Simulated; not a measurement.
# Pd2Ca2Ag2, RPBE +U: a self-consistent calculation at fixed positions

Program: an electronic-structure code (development build), plane waves with its own PAW datasets. The cell is a known structure type with other elements put in, at an estimated volume. It was generated, and needn't be a real material.

## Input

Lengths are in Å, energies in eV and positions fractional. Keys for the starting density, mixing and convergence are left out.

```yaml
crystal:
  lattice:
    - [2.194064, 3.800228, 0.0]
    - [-2.194064, 3.800228, 0.0]
    - [0.0, 0.0, 7.420567]
  atoms:
    - { symbol: Pd, position: [0.3333, 0.3334, 0.25] }
    - { symbol: Pd, position: [0.6666, 0.6667, 0.75] }
    - { symbol: Ca, position: [0.0, 0.0, 0.0] }
    - { symbol: Ca, position: [0.0, 0.0, 0.5] }
    - { symbol: Ag, position: [0.3333, 0.3334, 0.75] }
    - { symbol: Ag, position: [0.6666, 0.6667, 0.25] }
kpoints:
  mp_grid: { grid: [5, 5, 3], shift: [0.0, 0.0, 0.5] }
magnetization:
  spin_polarized: false
scf:
  occupations: { method: fermi_dirac, width: 0.072 }
  lower_state_search: "off"
hamiltonian:
  pseudopotentials: { kind: paw }
  xc: rpbe
  hubbard:
    projectors: all-electron-ortho-atomic
    sites: [{ species: Ag, l: d, u_eff: 1.0 }]
basis:
  ecutwfc: 420
```

## Result

- Free energy: -32802.3792 eV per cell, -5467.0632 eV per atom (its zero depends on the PAW datasets)
- Energy extrapolated to zero smearing: -32802.3725 eV per cell
- Valence electrons: 94
- k-points at the start of the run: 18
- Spin: not polarised

Electrons near each atom are the smooth valence density's integral over a sphere (radii in Å: Pd 1.40, Ca 1.40, Ag 1.40). The spheres may overlap, only waves up to 11 Å⁻¹ are summed, and the values aren't ionic charges.

| Atom | Electrons |
|---|---|
| Pd 1 | 17.42 |
| Pd 2 | 17.42 |
| Ca 3 | 8.45 |
| Ca 4 | 8.45 |
| Ag 5 | 18.30 |
| Ag 6 | 18.30 |

Eigenvalues of the Hubbard occupation matrices (for one spin):

- Ag 5 4d: 0.99 0.99 0.99 0.99 0.99
- Ag 6 4d: 0.99 0.99 0.99 0.99 0.99

Long-wave Fourier components of the smooth valence density, as its integral over the cell times exp(-iG·r), in electrons:

| h k l | d, Å | Re | Im |
|---|---|---|---|
| 0 1 0 | 3.800 | -14.9 | 0.01 |
| 1 0 0 | 3.800 | -14.9 | -0.01 |
| 1 1 0 | 3.800 | -14.9 | 0.00 |
| 0 0 2 | 3.710 | -42.7 | 0.00 |
| 0 1 1 | 3.382 | 1.61 | 0.00 |
| 0 1 -1 | 3.382 | -1.61 | 0.00 |
| 1 0 1 | 3.382 | 1.61 | 0.00 |
| 1 0 -1 | 3.382 | -1.61 | 0.00 |
| 1 1 1 | 3.382 | -1.61 | 0.00 |
| 1 1 -1 | 3.382 | 1.61 | 0.00 |
| 0 1 2 | 2.655 | 31.9 | -0.01 |
| 0 1 -2 | 2.655 | 31.9 | -0.01 |
| 1 0 2 | 2.655 | 31.9 | 0.01 |
| 1 0 -2 | 2.655 | 31.9 | 0.01 |

This state isn't known to be the ground state.
